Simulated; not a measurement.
# Pb2Cl2Se4HgIn2, a composed functional: a self-consistent calculation at fixed positions

Program: an electronic-structure code (development build), plane waves with its own PAW datasets. The cell is a stack of two films. It was generated, and needn't be a real material.

## Input

Lengths are in Å, energies in eV and positions fractional. Keys for the starting density, mixing and convergence are left out.

```yaml
crystal:
  lattice:
    - [5.841174, 0.047703, 0.06266]
    - [-0.042679, -5.290455, 0.05748]
    - [0.122342, -0.125442, 11.524304]
  atoms:
    - { symbol: Pb, position: [0.655856, 0.270307, 0.09825] }
    - { symbol: Pb, position: [0.189696, 0.747491, 0.272602] }
    - { symbol: Cl, position: [0.438128, 0.788553, 0.070058] }
    - { symbol: Cl, position: [0.445048, 0.274342, 0.264448] }
    - { symbol: Se, position: [0.243677, 0.204738, 0.44573] }
    - { symbol: Se, position: [0.205918, 0.713629, 0.764424] }
    - { symbol: Se, position: [0.741112, 0.734241, 0.449362] }
    - { symbol: Se, position: [0.767673, 0.232205, 0.764103] }
    - { symbol: Hg, position: [0.005708, 0.966744, 0.606394] }
    - { symbol: In, position: [0.487459, 0.944985, 0.904145] }
    - { symbol: In, position: [0.494927, 0.469898, 0.608362] }
kpoints:
  mp_grid: { grid: [3, 4, 2], shift: [0.0, 0.0, 0.0] }
magnetization:
  spin_polarized: false
scf:
  occupations: { method: cold, width: 0.0634 }
  lower_state_search: "off"
hamiltonian:
  pseudopotentials: { kind: paw }
  xc: { exchange: rpbe, correlation: pbe }
basis:
  ecutwfc: 420
```

## Result

- Free energy: -72949.7055 eV per cell, -6631.7914 eV per atom (its zero depends on the PAW datasets)
- Energy extrapolated to zero smearing: -72949.7053 eV per cell
- Valence electrons: 152
- k-points at the start of the run: 14
- Spin: not polarised

Electrons near each atom are the smooth valence density's integral over a sphere (radii in Å: Pb 1.40, Cl 1.28, Se 1.40, Hg 1.40, In 1.40). The spheres may overlap, only waves up to 11 Å⁻¹ are summed, and the values aren't ionic charges.

| Atom | Electrons |
|---|---|
| Pb 1 | 12.14 |
| Pb 2 | 11.80 |
| Cl 3 | 6.51 |
| Cl 4 | 6.45 |
| Se 5 | 15.03 |
| Se 6 | 15.01 |
| Se 7 | 14.90 |
| Se 8 | 14.95 |
| Hg 9 | 18.66 |
| In 10 | 11.73 |
| In 11 | 11.30 |

Long-wave Fourier components of the smooth valence density, as its integral over the cell times exp(-iG·r), in electrons:

| h k l | d, Å | Re | Im |
|---|---|---|---|
| 0 0 1 | 11.520 | -26.9 | 17.4 |
| 1 0 0 | 5.840 | -12.0 | -6.52 |
| 0 0 2 | 5.760 | -4.45 | -5.65 |
| 0 1 0 | 5.289 | 15.9 | 4.96 |
| 1 0 1 | 5.255 | -29.9 | 17.3 |
| 1 0 -1 | 5.164 | -15.5 | -3.24 |
| 0 1 1 | 4.847 | -0.83 | 3.95 |
| 0 1 -1 | 4.767 | 2.02 | -11.9 |
| 1 0 2 | 4.146 | -1.16 | 6.25 |
| 1 0 -2 | 4.057 | -19.3 | 16.0 |
| 1 -1 0 | 3.953 | -2.01 | -13.9 |
| 0 1 2 | 3.939 | 0.50 | 1.50 |
| 1 1 0 | 3.888 | 31.0 | 8.64 |
| 0 1 -2 | 3.854 | 17.2 | -5.94 |

This state isn't known to be the ground state.
